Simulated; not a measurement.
# TbP, a composed functional: a self-consistent calculation at fixed positions

Program: an electronic-structure code (development build), plane waves with its own PAW datasets. The cell is a known structure type with other elements put in, then strained and with its atoms displaced. It was generated, and needn't be a real material.

## Input

Lengths are in Å, energies in eV and positions fractional. Keys for the starting density, mixing and convergence are left out.

```yaml
crystal:
  lattice:
    - [0.041227, 2.933726, 2.812531]
    - [2.931586, -0.034291, 2.888049]
    - [2.874925, 2.952584, 0.022369]
  atoms:
    - { symbol: Tb, position: [0.021031, 0.938069, 0.002204] }
    - { symbol: P, position: [0.512147, 0.481217, 0.591834] }
kpoints:
  mp_grid: { grid: [6, 5, 5], shift: [0.5, 0.0, 0.5] }
magnetization:
  spin_polarized: false
scf:
  occupations: { method: fermi_dirac, width: 0.0768 }
  lower_state_search: standard
hamiltonian:
  pseudopotentials: { kind: paw }
  xc: { exchange: r2scan, correlation: pbe }
basis:
  ecutwfc: 500
```

## Result

- Free energy: -10712.4671 eV per cell, -5356.2335 eV per atom (its zero depends on the PAW datasets)
- Energy extrapolated to zero smearing: -10712.4663 eV per cell
- Valence electrons: 24
- k-points at the start of the run: 75
- Spin: not polarised

Electrons near each atom are the smooth valence density's integral over a sphere (radii in Å: Tb 1.40, P 1.39). The spheres may overlap, only waves up to 11 Å⁻¹ are summed, and the values aren't ionic charges.

| Atom | Electrons |
|---|---|
| Tb 1 | 16.76 |
| P 2 | 4.71 |

Long-wave Fourier components of the smooth valence density, as its integral over the cell times exp(-iG·r), in electrons:

| h k l | d, Å | Re | Im |
|---|---|---|---|
| 0 1 0 | 3.405 | 9.26 | 4.52 |
| 1 1 1 | 3.353 | 10.1 | 4.24 |
| 0 0 1 | 3.315 | 10.5 | 1.12 |
| 1 0 0 | 3.286 | 9.95 | -1.45 |
| 1 0 1 | 2.960 | 12.7 | -2.80 |
| 0 1 1 | 2.881 | 11.8 | 3.27 |
| 1 1 0 | 2.837 | 12.3 | 2.84 |
| 1 -1 0 | 2.070 | 7.25 | -4.01 |
| 0 1 -1 | 2.067 | 7.61 | 3.34 |
| 1 1 2 | 2.060 | 7.86 | 1.47 |
| 1 2 1 | 2.057 | 6.67 | 4.51 |
| 2 1 1 | 2.030 | 8.01 | 0.69 |
| 1 0 -1 | 1.988 | 7.69 | -0.78 |
| 1 -1 1 | 1.791 | 5.63 | -3.38 |

This state isn't known to be the ground state.
